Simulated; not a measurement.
# Pt12La6, PBE: a self-consistent calculation at fixed positions

Program: an electronic-structure code (development build), plane waves with its own PAW datasets. The cell is a slab in vacuum. It was generated, and needn't be a real material.

## Input

Lengths are in Å, energies in eV and positions fractional. Keys for the starting density, mixing and convergence are left out.

```yaml
crystal:
  lattice:
    - [5.483909, 0.0, 0.0]
    - [2.673492, -4.808664, 0.0]
    - [0.0, 0.0, 22.840483]
  atoms:
    - { symbol: Pt, position: [0.710885, 0.678605, 0.040478] }
    - { symbol: Pt, position: [0.059166, 0.028427, 0.242528] }
    - { symbol: Pt, position: [0.354787, 0.409809, 0.440274] }
    - { symbol: Pt, position: [0.200212, 0.686792, 0.034771] }
    - { symbol: Pt, position: [0.523344, 0.036535, 0.236477] }
    - { symbol: Pt, position: [0.893523, 0.418182, 0.43807] }
    - { symbol: Pt, position: [0.706149, 0.212859, 0.040573] }
    - { symbol: Pt, position: [0.046539, 0.54736, 0.243522] }
    - { symbol: Pt, position: [0.392758, 0.909018, 0.436584] }
    - { symbol: Pt, position: [0.853183, 0.882618, 0.142016] }
    - { symbol: Pt, position: [0.196901, 0.233099, 0.338483] }
    - { symbol: Pt, position: [0.572892, 0.592192, 0.535156] }
    - { symbol: La, position: [0.20202, 0.209496, 0.11103] }
    - { symbol: La, position: [0.537941, 0.576223, 0.315684] }
    - { symbol: La, position: [0.882351, 0.951215, 0.50797] }
    - { symbol: La, position: [0.553276, 0.539599, 0.162035] }
    - { symbol: La, position: [0.881561, 0.933454, 0.358657] }
    - { symbol: La, position: [0.19868, 0.285467, 0.560445] }
kpoints:
  mp_grid: { grid: [4, 4, 1], shift: [0.0, 0.5, 0.0] }
magnetization:
  spin_polarized: false
scf:
  occupations: { method: fermi_dirac }
  lower_state_search: "off"
hamiltonian:
  pseudopotentials: { kind: paw }
  xc: pbe
basis:
  ecutwfc: 420
```

## Result

- Free energy: -187789.9260 eV per cell, -10432.7737 eV per atom (its zero depends on the PAW datasets)
- Energy extrapolated to zero smearing: -187789.7290 eV per cell
- Valence electrons: 282
- k-points at the start of the run: 8
- Spin: not polarised

Electrons near each atom are the smooth valence density's integral over a sphere (radii in Å: Pt 1.40, La 1.40). The spheres may overlap, only waves up to 11 Å⁻¹ are summed, and the values aren't ionic charges.

| Atom | Electrons |
|---|---|
| Pt 1 | 16.93 |
| Pt 2 | 17.11 |
| Pt 3 | 17.10 |
| Pt 4 | 16.84 |
| Pt 5 | 17.09 |
| Pt 6 | 17.14 |
| Pt 7 | 16.91 |
| Pt 8 | 17.06 |
| Pt 9 | 17.07 |
| Pt 10 | 16.99 |
| Pt 11 | 17.12 |
| Pt 12 | 16.93 |
| La 13 | 8.24 |
| La 14 | 8.31 |
| La 15 | 8.30 |
| La 16 | 8.27 |
| La 17 | 8.34 |
| La 18 | 8.24 |

Long-wave Fourier components of the smooth valence density, as its integral over the cell times exp(-iG·r), in electrons:

| h k l | d, Å | Re | Im |
|---|---|---|---|
| 0 0 1 | 22.840 | -28.1 | -141 |
| 0 0 2 | 11.420 | 41.6 | -12.1 |
| 0 0 3 | 7.614 | -12.4 | -28.8 |
| 0 0 4 | 5.710 | 46.8 | -16.2 |
| 0 1 0 | 4.809 | -6.45 | 3.51 |
| 1 0 0 | 4.793 | 2.73 | -0.06 |
| 1 1 0 | 4.735 | -11.8 | -4.46 |
| 0 1 1 | 4.705 | 10.4 | 5.87 |
| 0 1 -1 | 4.705 | 17.1 | 36.5 |
| 1 0 1 | 4.691 | 4.87 | 11.0 |
| 1 0 -1 | 4.691 | 18.2 | 41.2 |
| 1 1 1 | 4.636 | 21.6 | 48.5 |
| 1 1 -1 | 4.636 | 9.46 | 14.2 |
| 0 0 5 | 4.568 | 14.8 | -54.6 |

This state isn't known to be the ground state.
